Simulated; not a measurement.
# Cl2Yb2O2, BLYP: a self-consistent calculation at fixed positions

Program: an electronic-structure code (development build), plane waves with its own PAW datasets. The cell is a known structure type with other elements put in, at an estimated volume. It was generated, and needn't be a real material.

## Input

Lengths are in Å, energies in eV and positions fractional. Keys for the starting density, mixing and convergence are left out.

```yaml
crystal:
  lattice:
    - [3.732297, 0.0, 0.0]
    - [0.0, 3.732297, 0.0]
    - [0.0, 0.0, 8.193953]
  atoms:
    - { symbol: Cl, position: [0.0, 0.5, 0.67] }
    - { symbol: Cl, position: [0.5, 0.0, 0.33] }
    - { symbol: Yb, position: [0.0, 0.5, 0.133] }
    - { symbol: Yb, position: [0.5, 0.0, 0.867] }
    - { symbol: O, position: [0.0, 0.0, 0.0] }
    - { symbol: O, position: [0.5, 0.5, 0.0] }
kpoints:
  mp_grid: { grid: [5, 5, 3], shift: [0.0, 0.0, 0.0] }
magnetization:
  spin_polarized: false
scf:
  occupations: { method: fermi_dirac, width: 0.0672 }
  lower_state_search: "off"
hamiltonian:
  pseudopotentials: { kind: paw }
  xc: blyp
basis:
  ecutwfc: 420
```

## Result

- Free energy: -30954.6454 eV per cell, -5159.1076 eV per atom (its zero depends on the PAW datasets)
- Energy extrapolated to zero smearing: -30954.5162 eV per cell
- Valence electrons: 74
- k-points at the start of the run: 12
- Spin: not polarised

Electrons near each atom are the smooth valence density's integral over a sphere (radii in Å: Cl 1.28, Yb 1.40, O 0.95). The spheres may overlap, only waves up to 11 Å⁻¹ are summed, and the values aren't ionic charges.

| Atom | Electrons |
|---|---|
| Cl 1 | 6.20 |
| Cl 2 | 6.20 |
| Yb 3 | 22.21 |
| Yb 4 | 22.21 |
| O 5 | 5.81 |
| O 6 | 5.81 |

Long-wave Fourier components of the smooth valence density, as the integral over the cell of the density times exp(-iG·r), in electrons:

| h k l | d, Å | Re | Im |
|---|---|---|---|
| 0 0 1 | 8.194 | 35.4 | 0.00 |
| 0 0 2 | 4.097 | 1.58 | 0.00 |
| 0 1 1 | 3.397 | 0.00 | 18.6 |
| 0 1 -1 | 3.397 | 0.00 | -18.6 |
| 1 0 1 | 3.397 | 0.00 | -18.6 |
| 1 0 -1 | 3.397 | 0.00 | 18.6 |
| 0 1 2 | 2.759 | 0.00 | 36.2 |
| 0 1 -2 | 2.759 | 0.00 | -36.2 |
| 1 0 2 | 2.759 | 0.00 | -36.2 |
| 1 0 -2 | 2.759 | 0.00 | 36.2 |
| 0 0 3 | 2.731 | -10.4 | 0.00 |
| 1 1 0 | 2.639 | -27.4 | 0.00 |
| 1 -1 0 | 2.639 | -27.4 | 0.00 |
| 1 1 1 | 2.512 | -9.05 | 0.00 |

This state isn't known to be the ground state.
